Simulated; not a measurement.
# PbHgNi2Be3, r2SCAN with spin-orbit coupling: a self-consistent calculation at fixed positions

Program: an electronic-structure code (development build), plane waves with its own PAW datasets. The cell is a crystal's, with a point defect. It was generated, and needn't be a real material.

## Input

Lengths are in Å, energies in eV and positions fractional. Keys for the starting density, mixing and convergence are left out.

```yaml
crystal:
  lattice:
    - [3.710986, -0.028135, -0.017339]
    - [1.930458, -9.958362, -0.04576]
    - [0.015942, -0.012799, -3.471928]
  atoms:
    - { symbol: Pb, position: [0.18698, 0.652907, 0.000393] }
    - { symbol: Hg, position: [0.829595, 0.347266, 0.008707] }
    - { symbol: Ni, position: [0.274596, 0.425769, 0.472598], spin: 2, spin_axis: [0.99996, -0.00758, -0.00467] }
    - { symbol: Ni, position: [0.720737, 0.577301, 0.468707], spin: 2, spin_axis: [0.99996, -0.00758, -0.00467] }
    - { symbol: Be, position: [0.432191, 0.164884, 0.507357] }
    - { symbol: Be, position: [0.551378, 0.838684, 0.510021] }
    - { symbol: Be, position: [0.996982, 0.999054, 0.000343] }
kpoints:
  mp_grid: { grid: [5, 2, 5], shift: [0.5, 0.5, 0.5] }
magnetization:
  noncollinear: true
  spin_orbit: true
scf:
  occupations: { method: fermi_dirac, width: 0.0159 }
hamiltonian:
  pseudopotentials: { kind: paw_fr }
  xc: r2scan
basis:
  ecutwfc: 500
```

## Result

- Free energy: -37651.7104 eV per cell, -5378.8158 eV per atom (its zero depends on the PAW datasets)
- Energy extrapolated to zero smearing: -37651.7096 eV per cell
- Valence electrons: 76
- k-points at the start of the run: 50
- Spin: spinor wavefunctions, with every site's spin moment under 0.01 μB

Electrons near each atom are the smooth valence density's integral over a sphere (radii in Å: Pb 1.40, Hg 1.40, Ni 1.38, Be 1.31). The spheres may overlap, only waves up to 11 Å⁻¹ are summed, and the values aren't ionic charges.

| Atom | Electrons |
|---|---|
| Pb 1 | 12.19 |
| Hg 2 | 18.65 |
| Ni 3 | 17.72 |
| Ni 4 | 17.81 |
| Be 5 | 1.11 |
| Be 6 | 1.17 |
| Be 7 | 1.09 |

Long-wave Fourier components of the smooth valence density, as its integral over the cell times exp(-iG·r), in electrons:

| h k l | d, Å | Re | Im |
|---|---|---|---|
| 0 1 0 | 9.943 | -45.9 | -4.60 |
| 0 2 0 | 4.972 | 9.39 | 5.14 |
| 1 1 0 | 3.658 | 1.79 | -5.41 |
| 1 0 0 | 3.638 | 4.71 | 4.23 |
| 0 0 1 | 3.472 | -6.75 | -6.07 |
| 0 3 0 | 3.314 | 16.5 | -1.22 |
| 0 1 1 | 3.285 | 12.1 | 0.64 |
| 0 1 -1 | 3.270 | 12.9 | -9.58 |
| 1 2 0 | 3.259 | -0.58 | 1.59 |
| 1 -1 0 | 3.217 | -3.67 | 0.65 |
| 0 2 1 | 2.856 | -20.8 | 2.18 |
| 0 2 -1 | 2.837 | -21.3 | 7.40 |
| 1 3 0 | 2.734 | -12.0 | 3.32 |
| 1 -2 0 | 2.693 | -10.3 | -4.76 |

This state isn't known to be the ground state.
